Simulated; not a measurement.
# F6SnCu, a composed functional: a self-consistent calculation at fixed positions

Program: an electronic-structure code (development build), plane waves with its own PAW datasets. The cell is strained, with displaced atoms. It was generated, and needn't be a real material.

## Input

Lengths are in Å, energies in eV and positions fractional. Keys for the starting density, mixing and convergence are left out.

```yaml
crystal:
  lattice:
    - [2.972124, 1.469358, 4.198438]
    - [-2.206115, 4.481462, -0.02857]
    - [-2.467013, 1.431017, 4.212358]
  atoms:
    - { symbol: F, position: [0.715084, 0.251024, 0.137604] }
    - { symbol: F, position: [0.20966, 0.732707, 0.887849] }
    - { symbol: F, position: [0.773104, 0.63338, 0.529734] }
    - { symbol: F, position: [0.252667, 0.366175, 0.483641] }
    - { symbol: Sn, position: [0.49057, 0.51244, 0.007231] }
    - { symbol: Cu, position: [0.971354, 0.958881, 0.044152] }
    - { symbol: F, position: [0.266838, 0.162029, 0.074635] }
    - { symbol: F, position: [0.742419, 0.883607, 0.870225] }
kpoints:
  mp_grid: { grid: [4, 4, 5], shift: [0.5, 0.0, 0.5] }
magnetization:
  spin_polarized: false
scf:
  occupations: { method: fermi_dirac }
  lower_state_search: "off"
hamiltonian:
  pseudopotentials: { kind: paw }
  xc: { exchange: b88, correlation: vwn5 }
basis:
  ecutwfc: 420
```

## Result

- Free energy: -17682.0099 eV per cell, -2210.2512 eV per atom (its zero depends on the PAW datasets)
- Energy extrapolated to zero smearing: -17681.9170 eV per cell
- Valence electrons: 75
- k-points at the start of the run: 40
- Spin: not polarised

Electrons near each atom are the smooth valence density's integral over a sphere (radii in Å: F 0.96, Sn 1.40, Cu 1.40). The spheres may overlap, only waves up to 11 Å⁻¹ are summed, and the values aren't ionic charges.

| Atom | Electrons |
|---|---|
| F 1 | 6.81 |
| F 2 | 6.77 |
| F 3 | 6.79 |
| F 4 | 6.78 |
| Sn 5 | 13.29 |
| Cu 6 | 18.91 |
| F 7 | 6.80 |
| F 8 | 6.80 |

Long-wave Fourier components of the smooth valence density, as its integral over the cell times exp(-iG·r), in electrons:

| h k l | d, Å | Re | Im |
|---|---|---|---|
| 1 0 0 | 4.577 | 5.90 | 2.32 |
| 0 1 0 | 4.263 | 4.49 | 3.64 |
| 1 0 1 | 4.217 | 4.24 | -1.14 |
| 0 1 1 | 4.124 | 4.54 | 0.90 |
| 0 0 1 | 3.860 | 30.6 | -3.25 |
| 1 -1 0 | 3.655 | 29.6 | -1.90 |
| 1 1 1 | 3.631 | 30.3 | 2.21 |
| 1 1 0 | 2.766 | 13.4 | 10.9 |
| 1 -1 -1 | 2.699 | 15.9 | 1.96 |
| 2 0 1 | 2.665 | 16.9 | -3.86 |
| 1 -1 1 | 2.611 | 7.97 | -3.64 |
| 1 1 2 | 2.538 | 2.66 | -2.26 |
| 0 2 1 | 2.496 | 8.78 | 2.34 |
| 1 0 -1 | 2.401 | 4.48 | 1.92 |

This state isn't known to be the ground state.
